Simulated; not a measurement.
# Au4K2, PBE0: a self-consistent calculation at fixed positions

Program: an electronic-structure code (development build), plane waves with its own PAW datasets. The cell is a known structure type with other elements put in, then strained and with its atoms displaced. It was generated, and needn't be a real material.

## Input

Lengths are in Å, energies in eV and positions fractional. Keys for the starting density, mixing and convergence are left out.

```yaml
crystal:
  lattice:
    - [0.021489, 4.70144, 0.004179]
    - [3.688663, -2.330303, 3.98739]
    - [3.728276, 2.364035, -4.004129]
  atoms:
    - { symbol: Au, position: [0.267753, 0.303893, 0.075122] }
    - { symbol: Au, position: [0.364972, 0.852522, 0.690916] }
    - { symbol: Au, position: [0.676351, 0.067521, 0.243923] }
    - { symbol: Au, position: [0.638232, 0.728033, 0.962784] }
    - { symbol: K, position: [0.912142, 0.694406, 0.336111] }
    - { symbol: K, position: [0.012936, 0.311166, 0.696429] }
kpoints:
  mp_grid: { grid: [3, 2, 2], shift: [0, 0, 0] }
magnetization:
  spin_polarized: false
scf:
  occupations: { method: fermi_dirac, width: 0.14 }
hamiltonian:
  pseudopotentials: { kind: paw }
  xc: pbe0
basis:
  ecutwfc: 420
```

## Result

The hybrid ran on the mesh above. Its free energy and density were then corrected to a 5×4×4 mesh, by adding the change that a PBE run showed between the two meshes.

- Free energy: -55674.0834 eV per cell, -9279.0139 eV per atom (its zero depends on the PAW datasets)
- Valence electrons: 94
- k-points at the start of the run: 8
- Spin: not polarised

Electrons near each atom are the smooth valence density's integral over a sphere (radii in Å: Au 1.40, K 1.40). The spheres may overlap, only waves up to 11 Å⁻¹ are summed, and the values aren't ionic charges.

| Atom | Electrons |
|---|---|
| Au 1 | 18.03 |
| Au 2 | 17.85 |
| Au 3 | 18.17 |
| Au 4 | 18.17 |
| K 5 | 7.95 |
| K 6 | 7.92 |

Long-wave Fourier components of the smooth valence density, as its integral over the cell times exp(-iG·r), in electrons:

| h k l | d, Å | Re | Im |
|---|---|---|---|
| 0 0 1 | 5.450 | 19.0 | -4.09 |
| 0 1 0 | 5.425 | 11.8 | 7.20 |
| 1 0 0 | 4.056 | -15.4 | 1.50 |
| 1 -1 1 | 4.050 | 26.1 | 2.84 |
| 0 1 -1 | 3.998 | 8.59 | -0.10 |
| 1 0 1 | 3.987 | 5.14 | -1.77 |
| 1 -1 0 | 3.954 | 0.05 | 20.9 |
| 0 1 1 | 3.708 | -21.7 | -7.14 |
| 1 -1 2 | 2.824 | 39.5 | 3.14 |
| 1 1 0 | 2.822 | -21.4 | -4.52 |
| 1 0 -1 | 2.817 | -22.4 | 2.67 |
| 1 -2 1 | 2.806 | 8.61 | 5.30 |
| 1 0 2 | 2.749 | -21.9 | 0.20 |
| 1 1 1 | 2.744 | 17.1 | 6.87 |

This state isn't known to be the ground state.
